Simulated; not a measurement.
# In4Ni2S8, a composed functional: a self-consistent calculation at fixed positions

Program: an electronic-structure code (development build), plane waves with its own PAW datasets. The cell is strained, with displaced atoms. It was generated, and needn't be a real material.

## Input

Lengths are in Å, energies in eV and positions fractional. Keys for the starting density, mixing and convergence are left out.

```yaml
crystal:
  lattice:
    - [-0.022532, 5.138246, 5.111303]
    - [5.115664, -0.020725, 5.109497]
    - [5.119779, 5.140555, -0.024841]
  atoms:
    - { symbol: In, position: [0.618193, 0.627246, 0.625649] }
    - { symbol: In, position: [0.129903, 0.626863, 0.617725] }
    - { symbol: In, position: [0.62589, 0.624733, 0.12962] }
    - { symbol: In, position: [0.621188, 0.126527, 0.628437] }
    - { symbol: Ni, position: [0.001705, 0.006805, 0.996472] }
    - { symbol: Ni, position: [0.253077, 0.253247, 0.245929] }
    - { symbol: S, position: [0.388973, 0.384243, 0.378634] }
    - { symbol: S, position: [0.404369, 0.85897, 0.864231] }
    - { symbol: S, position: [0.39191, 0.38441, 0.838313] }
    - { symbol: S, position: [0.864243, 0.397626, 0.863313] }
    - { symbol: S, position: [0.846558, 0.38825, 0.384859] }
    - { symbol: S, position: [0.865268, 0.868627, 0.863131] }
    - { symbol: S, position: [0.385829, 0.849166, 0.380293] }
    - { symbol: S, position: [0.8591, 0.873049, 0.404278] }
kpoints:
  mp_grid: { grid: [3, 3, 3], shift: [0.5, 0.0, 0.5] }
magnetization:
  spin_polarized: false
scf:
  occupations: { method: fermi_dirac, width: 0.0841 }
  lower_state_search: "off"
hamiltonian:
  pseudopotentials: { kind: paw }
  xc: { exchange: { rpbe: 0.26, slater: 0.74 }, correlation: lyp }
basis:
  ecutwfc: 420
```

## Result

- Free energy: -40288.2481 eV per cell, -2877.7320 eV per atom (its zero depends on the PAW datasets)
- Energy extrapolated to zero smearing: -40288.0673 eV per cell
- Valence electrons: 136
- k-points at the start of the run: 14
- Spin: not polarised

Electrons near each atom are the smooth valence density's integral over a sphere (radii in Å: In 1.40, Ni 1.38, S 1.32). The spheres may overlap, only waves up to 11 Å⁻¹ are summed, and the values aren't ionic charges.

| Atom | Electrons |
|---|---|
| In 1 | 11.88 |
| In 2 | 11.78 |
| In 3 | 11.82 |
| In 4 | 11.85 |
| Ni 5 | 17.37 |
| Ni 6 | 17.34 |
| S 7 | 5.46 |
| S 8 | 5.45 |
| S 9 | 5.49 |
| S 10 | 5.41 |
| S 11 | 5.45 |
| S 12 | 5.43 |
| S 13 | 5.47 |
| S 14 | 5.43 |

Long-wave Fourier components of the smooth valence density, as its integral over the cell times exp(-iG·r), in electrons:

| h k l | d, Å | Re | Im |
|---|---|---|---|
| 0 0 1 | 5.940 | -1.51 | 1.43 |
| 1 0 0 | 5.936 | -2.87 | 1.00 |
| 0 1 0 | 5.934 | -1.44 | 0.59 |
| 1 1 1 | 5.902 | -1.18 | -1.00 |
| 1 0 1 | 5.150 | 0.52 | 0.06 |
| 0 1 1 | 5.129 | 0.79 | -0.39 |
| 1 1 0 | 5.123 | 1.12 | -0.33 |
| 1 -1 0 | 3.641 | 29.7 | 1.06 |
| 0 1 -1 | 3.640 | 29.6 | -2.41 |
| 1 0 -1 | 3.634 | 29.8 | -0.07 |
| 1 1 2 | 3.627 | 29.7 | 0.66 |
| 2 1 1 | 3.624 | 29.6 | -1.46 |
| 1 2 1 | 3.615 | 29.4 | -2.18 |
| 1 -1 1 | 3.108 | 24.1 | -23.6 |

This state isn't known to be the ground state.
